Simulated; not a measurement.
# Pd3Bi3Nd3, r2SCAN: a self-consistent calculation at fixed positions

Program: an electronic-structure code (development build), plane waves with its own PAW datasets. The cell is a known structure type with other elements put in, then strained and with its atoms displaced. It was generated, and needn't be a real material.

## Input

Lengths are in Å, energies in eV and positions fractional. Keys for the starting density, mixing and convergence are left out.

```yaml
crystal:
  lattice:
    - [3.930164, 6.836724, -0.065753]
    - [-3.970674, 6.860113, -0.00949]
    - [-0.02811, -0.021704, 3.973096]
  atoms:
    - { symbol: Pd, position: [0.998247, 0.004787, 0.501744] }
    - { symbol: Bi, position: [0.255231, 0.734285, 0.95901] }
    - { symbol: Bi, position: [0.772191, 0.017491, 0.002988] }
    - { symbol: Bi, position: [0.993591, 0.246092, 0.928251] }
    - { symbol: Nd, position: [0.613608, 0.402928, 0.489889] }
    - { symbol: Nd, position: [0.400453, 0.010926, 0.487601] }
    - { symbol: Nd, position: [0.029461, 0.536507, 0.478579] }
    - { symbol: Pd, position: [0.347104, 0.32631, 0.95836] }
    - { symbol: Pd, position: [0.658602, 0.671873, 0.052487] }
kpoints:
  mp_grid: { grid: [3, 3, 5], shift: [0.5, 0.0, 0.0] }
magnetization:
  spin_polarized: false
scf:
  occupations: { method: fermi_dirac }
  lower_state_search: standard
hamiltonian:
  pseudopotentials: { kind: paw }
  xc: r2scan
basis:
  ecutwfc: 500
```

## Result

- Free energy: -80223.4080 eV per cell, -8913.7120 eV per atom (its zero depends on the PAW datasets)
- Energy extrapolated to zero smearing: -80222.8474 eV per cell
- Valence electrons: 141
- k-points at the start of the run: 23
- Spin: not polarised

Electrons near each atom are the smooth valence density's integral over a sphere (radii in Å: Pd 1.40, Bi 1.40, Nd 1.40). The spheres may overlap, only waves up to 11 Å⁻¹ are summed, and the values aren't ionic charges.

| Atom | Electrons |
|---|---|
| Pd 1 | 17.64 |
| Bi 2 | 12.99 |
| Bi 3 | 13.04 |
| Bi 4 | 13.14 |
| Nd 5 | 11.59 |
| Nd 6 | 11.53 |
| Nd 7 | 11.57 |
| Pd 8 | 17.38 |
| Pd 9 | 17.30 |

Long-wave Fourier components of the smooth valence density, as the integral over the cell of the density times exp(-iG·r), in electrons:

| h k l | d, Å | Re | Im |
|---|---|---|---|
| 0 1 0 | 6.861 | 3.67 | -6.97 |
| 1 1 0 | 6.848 | 8.87 | -2.36 |
| 1 0 0 | 6.825 | 5.58 | -0.43 |
| 0 0 1 | 3.973 | 15.8 | 3.66 |
| 1 2 0 | 3.963 | 25.3 | 4.27 |
| 1 -1 0 | 3.950 | 18.5 | 7.15 |
| 2 1 0 | 3.942 | 23.8 | 1.96 |
| 1 0 -1 | 3.460 | -21.5 | -2.93 |
| 1 1 -1 | 3.453 | -4.66 | -0.49 |
| 0 1 1 | 3.448 | -1.77 | 3.96 |
| 0 2 0 | 3.431 | 6.08 | -2.36 |
| 0 1 -1 | 3.428 | -18.3 | 1.81 |
| 2 2 0 | 3.424 | 6.62 | 3.85 |
| 1 1 1 | 3.420 | -9.93 | 7.67 |

This state isn't known to be the ground state. Spin polarisation was switched off, and a magnetic state may lie much lower.
